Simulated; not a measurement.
# Co2O2, a composed functional: a self-consistent calculation at fixed positions

Program: an electronic-structure code (development build), plane waves with its own PAW datasets. The cell is a crystal's, with a point defect. It was generated, and needn't be a real material.

## Input

Lengths are in Å, energies in eV and positions fractional. Keys for the starting density, mixing and convergence are left out.

```yaml
crystal:
  lattice:
    - [-2.181579, -0.035161, 2.163475]
    - [2.189713, 0.079931, 2.171609]
    - [0.115093, 4.298566, 0.04477]
  atoms:
    - { symbol: Co, position: [0.018803, 0.994877, 0.523534], spin: 3.0 }
    - { symbol: O, position: [0.540157, 0.487552, 0.03058] }
    - { symbol: Co, position: [0.012846, 0.988855, 0.031348], spin: 3.0 }
    - { symbol: O, position: [0.476936, 0.479078, 0.516694] }
kpoints:
  mp_grid: { grid: [6, 6, 4], shift: [0.0, 0.0, 0.0] }
magnetization:
  spin_polarized: true
scf:
  occupations: { method: fermi_dirac, width: 0.0378 }
hamiltonian:
  pseudopotentials: { kind: paw }
  xc: { exchange: r2scan, correlation: pbesol }
basis:
  ecutwfc: 500
```

## Result

- Free energy: -11405.8664 eV per cell, -2851.4666 eV per atom (its zero depends on the PAW datasets)
- Energy extrapolated to zero smearing: -11405.8631 eV per cell
- Valence electrons: 46
- k-points at the start of the run: 76
- Spin: collinear
- Total spin moment of the cell: about 4.1 μB

Electrons near each atom are the smooth valence density's integral over a sphere (radii in Å: Co 1.39, O 0.95). The spheres may overlap, only waves up to 11 Å⁻¹ are summed, and the values aren't ionic charges. The spin moments are the program's own, from other spheres that don't overlap.

| Atom | Electrons | Spin moment, μB |
|---|---|---|
| Co 1 | 16.74 | 2.06 |
| O 2 | 5.55 | -0.14 |
| Co 3 | 16.71 | 2.08 |
| O 4 | 5.55 | -0.12 |

Long-wave Fourier components of the smooth valence density, as its integral over the cell times exp(-iG·r), in electrons:

| h k l | d, Å | Re | Im |
|---|---|---|---|
| 0 0 1 | 4.293 | -0.19 | -1.14 |
| 0 1 0 | 3.081 | 16.4 | 0.35 |
| 1 0 0 | 3.072 | 16.4 | -2.05 |
| 0 1 1 | 2.567 | 0.00 | 0.41 |
| 1 0 -1 | 2.526 | -0.20 | 2.23 |
| 1 0 1 | 2.472 | 0.35 | 1.67 |
| 0 1 -1 | 2.443 | -0.19 | 0.85 |
| 1 -1 0 | 2.183 | 26.9 | -4.14 |
| 1 1 0 | 2.167 | 27.0 | -0.68 |
| 0 0 2 | 2.147 | 25.4 | -8.78 |
| 1 -1 -1 | 1.989 | 0.05 | -0.26 |
| 1 1 1 | 1.951 | -0.16 | -1.23 |
| 1 1 -1 | 1.919 | -0.03 | 0.17 |
| 1 -1 1 | 1.906 | -0.41 | -1.57 |

This state isn't known to be the ground state.
